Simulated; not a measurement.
# Cs2NaVCl6, PBE: a self-consistent calculation at fixed positions

Program: an electronic-structure code (development build), plane waves with its own PAW datasets. The cell is strained, with displaced atoms. It was generated, and needn't be a real material.

## Input

Lengths are in Å, energies in eV and positions fractional. Keys for the starting density, mixing and convergence are left out.

```yaml
crystal:
  lattice:
    - [0.029285, 5.104842, 5.159792]
    - [5.08678, 0.014263, 5.174814]
    - [5.10827, 5.141354, -0.007227]
  atoms:
    - { symbol: Cs, position: [0.257276, 0.252299, 0.254576] }
    - { symbol: Cs, position: [0.717979, 0.763872, 0.757754] }
    - { symbol: Na, position: [0.512531, 0.483192, 0.519519] }
    - { symbol: V, position: [0.011804, 0.986269, 0.987324] }
    - { symbol: Cl, position: [0.243078, 0.775684, 0.782343] }
    - { symbol: Cl, position: [0.786609, 0.192341, 0.797498] }
    - { symbol: Cl, position: [0.739806, 0.224591, 0.251261] }
    - { symbol: Cl, position: [0.256353, 0.76406, 0.198462] }
    - { symbol: Cl, position: [0.781698, 0.753524, 0.229572] }
    - { symbol: Cl, position: [0.219414, 0.259345, 0.772653] }
kpoints:
  mp_grid: { grid: [3, 3, 3], shift: [0.5, 0.5, 0.0] }
magnetization:
  spin_polarized: false
scf:
  occupations: { method: fermi_dirac }
  lower_state_search: "off"
hamiltonian:
  pseudopotentials: { kind: paw }
  xc: pbe
basis:
  ecutwfc: 420
```

## Result

- Free energy: -22232.8524 eV per cell, -2223.2852 eV per atom (its zero depends on the PAW datasets)
- Energy extrapolated to zero smearing: -22232.6724 eV per cell
- Valence electrons: 82
- k-points at the start of the run: 14
- Spin: not polarised

Electrons near each atom are the smooth valence density's integral over a sphere (radii in Å: Cs 1.40, Na 1.40, V 1.40, Cl 1.28). The spheres may overlap, only waves up to 11 Å⁻¹ are summed, and the values aren't ionic charges.

| Atom | Electrons |
|---|---|
| Cs 1 | 6.69 |
| Cs 2 | 6.70 |
| Na 3 | 8.25 |
| V 4 | 12.55 |
| Cl 5 | 6.36 |
| Cl 6 | 6.35 |
| Cl 7 | 6.24 |
| Cl 8 | 6.27 |
| Cl 9 | 6.25 |
| Cl 10 | 6.24 |

Long-wave Fourier components of the smooth valence density, as the integral over the cell of the density times exp(-iG·r), in electrons:

| h k l | d, Å | Re | Im |
|---|---|---|---|
| 0 0 1 | 5.941 | 9.78 | 1.65 |
| 1 1 1 | 5.930 | 10.0 | 1.45 |
| 0 1 0 | 5.907 | 7.99 | 0.42 |
| 1 0 0 | 5.884 | 4.91 | -0.47 |
| 1 1 0 | 5.171 | 17.8 | 1.14 |
| 1 0 1 | 5.116 | 18.7 | -1.38 |
| 0 1 1 | 5.083 | 17.9 | 5.01 |
| 0 1 -1 | 3.645 | 16.9 | 1.85 |
| 2 1 1 | 3.629 | 15.7 | 1.01 |
| 1 2 1 | 3.628 | 16.3 | 3.83 |
| 1 1 2 | 3.624 | 17.1 | 0.26 |
| 1 0 -1 | 3.622 | 15.8 | -2.90 |
| 1 -1 0 | 3.588 | 15.9 | 0.29 |
| 1 1 -1 | 3.115 | 1.54 | -1.67 |

This state isn't known to be the ground state.
